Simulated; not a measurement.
# O4CaGeLi2, r2SCAN: a self-consistent calculation at fixed positions

Program: an electronic-structure code (development build), plane waves with its own PAW datasets. The cell is strained, with displaced atoms. It was generated, and needn't be a real material.

## Input

Lengths are in Å, energies in eV and positions fractional. Keys for the starting density, mixing and convergence are left out.

```yaml
crystal:
  lattice:
    - [-2.597634, 2.604468, 3.296212]
    - [2.684242, -2.58688, 3.350014]
    - [2.524642, 2.513887, -3.282501]
  atoms:
    - { symbol: O, position: [0.32358, 0.309068, 0.41202] }
    - { symbol: O, position: [0.6705, 0.016148, 0.977408] }
    - { symbol: O, position: [0.929452, 0.967871, 0.642915] }
    - { symbol: O, position: [0.045008, 0.650557, 0.975677] }
    - { symbol: Ca, position: [0.515421, 0.507507, 0.977471] }
    - { symbol: Ge, position: [0.028069, 0.028064, 0.006246] }
    - { symbol: Li, position: [0.696569, 0.243895, 0.466267] }
    - { symbol: Li, position: [0.248605, 0.748218, 0.498611] }
kpoints:
  mp_grid: { grid: [5, 4, 5], shift: [0.0, 0.0, 0.0] }
magnetization:
  spin_polarized: false
scf:
  occupations: { method: methfessel_paxton, width: 0.0459 }
  lower_state_search: "off"
hamiltonian:
  pseudopotentials: { kind: paw }
  xc: r2scan
basis:
  ecutwfc: 500
```

## Result

- Free energy: -8814.7558 eV per cell, -1101.8445 eV per atom (its zero depends on the PAW datasets)
- Energy extrapolated to zero smearing: -8814.7558 eV per cell
- Valence electrons: 54
- k-points at the start of the run: 51
- Spin: not polarised

Electrons near each atom are the smooth valence density's integral over a sphere (radii in Å: O 0.95, Ca 1.40, Ge 1.40, Li 1.40). The spheres may overlap, only waves up to 11 Å⁻¹ are summed, and the values aren't ionic charges.

| Atom | Electrons |
|---|---|
| O 1 | 6.01 |
| O 2 | 5.85 |
| O 3 | 6.10 |
| O 4 | 5.75 |
| Ca 5 | 8.54 |
| Ge 6 | 17.08 |
| Li 7 | 3.64 |
| Li 8 | 3.25 |

Long-wave Fourier components of the smooth valence density, as the integral over the cell of the density times exp(-iG·r), in electrons:

| h k l | d, Å | Re | Im |
|---|---|---|---|
| 0 1 0 | 4.151 | 9.40 | -1.67 |
| 1 0 0 | 4.066 | 8.14 | -0.60 |
| 1 0 -1 | 4.047 | 10.6 | 0.53 |
| 0 1 -1 | 4.043 | 8.89 | 1.77 |
| 1 -1 0 | 3.702 | 16.1 | 0.94 |
| 0 0 1 | 3.599 | 15.2 | 2.91 |
| 1 1 -1 | 3.322 | 9.96 | -5.25 |
| 1 -1 -1 | 2.603 | 6.55 | -0.06 |
| 1 -1 1 | 2.558 | 4.26 | 1.70 |
| 0 2 -1 | 2.490 | 18.1 | -16.6 |
| 1 1 0 | 2.469 | 13.6 | 9.73 |
| 2 0 -1 | 2.455 | 17.2 | -16.8 |
| 1 1 -2 | 2.414 | 13.5 | 9.56 |
| 1 -2 0 | 2.228 | 4.26 | 11.2 |

This state isn't known to be the ground state.
